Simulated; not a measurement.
# Co2TaGa, PBE: a self-consistent calculation at fixed positions

Program: an electronic-structure code (development build), plane waves with its own PAW datasets. The cell matches entry 1524886 of the Crystallography Open Database, at 1.034 times its volume per atom.

## Input

Lengths are in Å, energies in eV and positions fractional. Keys for the starting density, mixing and convergence are left out.

```yaml
crystal:
  lattice:
    - [0.0, 2.994509, 2.994509]
    - [2.994509, 0.0, 2.994509]
    - [2.994509, 2.994509, 0.0]
  atoms:
    - { symbol: Co, position: [0.25, 0.25, 0.25] }
    - { symbol: Co, position: [0.75, 0.75, 0.75] }
    - { symbol: Ta, position: [0.5, 0.5, 0.5] }
    - { symbol: Ga, position: [0.0, 0.0, 0.0] }
kpoints:
  mp_grid: { grid: [5, 5, 5], shift: [0.0, 0.0, 0.0] }
magnetization:
  spin_polarized: false
scf:
  occupations: { method: fermi_dirac }
  lower_state_search: "off"
hamiltonian:
  pseudopotentials: { kind: paw }
  xc: pbe
basis:
  ecutwfc: 420
```

## Result

- Free energy: -23968.8353 eV per cell, -5992.2088 eV per atom (its zero depends on the PAW datasets)
- Energy extrapolated to zero smearing: -23968.7516 eV per cell
- Valence electrons: 60
- k-points at the start of the run: 10
- Spin: not polarised

Electrons near each atom are the smooth valence density's integral over a sphere (radii in Å: Co 1.39, Ta 1.40, Ga 1.40). The spheres may overlap, only waves up to 11 Å⁻¹ are summed, and the values aren't ionic charges.

| Atom | Electrons |
|---|---|
| Co 1 | 17.06 |
| Co 2 | 17.06 |
| Ta 3 | 11.36 |
| Ga 4 | 12.50 |

Long-wave Fourier components of the smooth valence density, as the integral over the cell of the density times exp(-iG·r), in electrons:

| h k l | d, Å | Re | Im |
|---|---|---|---|
| 0 0 1 | 3.458 | 2.17 | 0.00 |
| 0 1 0 | 3.458 | 2.17 | 0.00 |
| 1 0 0 | 3.458 | 2.17 | 0.00 |
| 1 1 1 | 3.458 | 2.17 | 0.00 |
| 0 1 1 | 2.994 | -9.67 | 0.00 |
| 1 0 1 | 2.994 | -9.67 | 0.00 |
| 1 1 0 | 2.994 | -9.67 | 0.00 |
| 0 1 -1 | 2.117 | 31.1 | 0.00 |
| 1 0 -1 | 2.117 | 31.1 | 0.00 |
| 1 1 2 | 2.117 | 31.1 | 0.00 |
| 1 2 1 | 2.117 | 31.1 | 0.00 |
| 1 -1 0 | 2.117 | 31.1 | 0.00 |
| 2 1 1 | 2.117 | 31.1 | 0.00 |
| 0 1 2 | 1.806 | 3.66 | 0.00 |

This state isn't known to be the ground state. Spin polarisation was switched off, and a magnetic state may lie much lower.
